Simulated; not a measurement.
# Ni4F8, r2SCAN +U: a self-consistent calculation at fixed positions

Program: an electronic-structure code (development build), plane waves with its own PAW datasets. The cell matches entry 2100985 of the Crystallography Open Database, at 0.977 times its volume per atom.

## Input

Lengths are in Å, energies in eV and positions fractional. Keys for the starting density, mixing and convergence are left out.

```yaml
crystal:
  lattice:
    - [4.61379327, 0.0, 0.0]
    - [0.0, 9.22758654, 0.0]
    - [0.0, 0.0, 3.05978728]
  atoms:
    - { symbol: Ni, position: [0.0, 0.0, 0.0] }
    - { symbol: Ni, position: [0.0, 0.5, 0.0] }
    - { symbol: Ni, position: [0.5, 0.25, 0.5] }
    - { symbol: Ni, position: [0.5, 0.75, 0.5] }
    - { symbol: F, position: [0.30356, 0.15178, 0.0] }
    - { symbol: F, position: [0.30356, 0.65178, 0.0] }
    - { symbol: F, position: [0.19644, 0.40178, 0.5] }
    - { symbol: F, position: [0.19644, 0.90178, 0.5] }
    - { symbol: F, position: [0.69644, 0.34822, 0.0] }
    - { symbol: F, position: [0.69644, 0.84822, 0.0] }
    - { symbol: F, position: [0.80356, 0.09822, 0.5] }
    - { symbol: F, position: [0.80356, 0.59822, 0.5] }
kpoints:
  mp_grid: { grid: [4, 2, 6], shift: [0.0, 0.0, 0.5] }
magnetization:
  spin_polarized: true
scf:
  occupations: { method: fermi_dirac }
hamiltonian:
  pseudopotentials: { kind: paw }
  xc: r2scan
  hubbard: { projectors: atomic, sites: [{ species: Ni, l: d, u_eff: 6.01 }] }
total_charge: -1
basis:
  ecutwfc: 500
```

## Result

- Free energy: -29848.7082 eV per cell, -2487.3923 eV per atom (its zero depends on the PAW datasets)
- Energy extrapolated to zero smearing: -29848.6523 eV per cell
- Valence electrons: 129
- k-points at the start of the run: 24 (the crystal's symmetry wasn't imposed)
- Spin: collinear
- Total spin moment of the cell: about 7.0 μB

Electrons near each atom are the smooth valence density's integral over a sphere (radii in Å: Ni 1.38, F 0.96). The spheres may overlap, only waves up to 11 Å⁻¹ are summed, and the values aren't ionic charges. The spin moments are the program's own, from other spheres that don't overlap.

| Atom | Electrons | Spin moment, μB |
|---|---|---|
| Ni 1 | 17.85 | 1.44 |
| Ni 2 | 17.85 | 1.44 |
| Ni 3 | 17.72 | 1.68 |
| Ni 4 | 17.72 | 1.68 |
| F 5 | 6.81 | 0.06 |
| F 6 | 6.81 | 0.06 |
| F 7 | 6.80 | 0.07 |
| F 8 | 6.80 | 0.07 |
| F 9 | 6.81 | 0.06 |
| F 10 | 6.81 | 0.06 |
| F 11 | 6.80 | 0.07 |
| F 12 | 6.80 | 0.07 |

Long-wave Fourier components of the smooth valence density, as its integral over the cell times exp(-iG·r), in electrons:

| h k l | d, Å | Re | Im |
|---|---|---|---|
| 0 2 0 | 4.614 | 0.21 | 0.00 |
| 1 0 0 | 4.614 | 0.21 | 0.00 |
| 1 2 0 | 3.262 | 60.8 | 0.00 |
| 1 -2 0 | 3.262 | 60.7 | 0.00 |
| 0 0 1 | 3.060 | 0.19 | 0.00 |
| 0 2 1 | 2.550 | 36.6 | 0.00 |
| 0 2 -1 | 2.550 | 36.6 | 0.00 |
| 1 0 1 | 2.550 | 36.6 | 0.00 |
| 1 0 -1 | 2.550 | 36.6 | 0.00 |
| 0 4 0 | 2.307 | 18.1 | 0.00 |
| 2 0 0 | 2.307 | 18.1 | 0.00 |
| 1 2 1 | 2.232 | -31.7 | 0.00 |
| 1 2 -1 | 2.232 | -31.7 | 0.00 |
| 1 -2 1 | 2.232 | 32.1 | 0.00 |

This state isn't known to be the ground state.
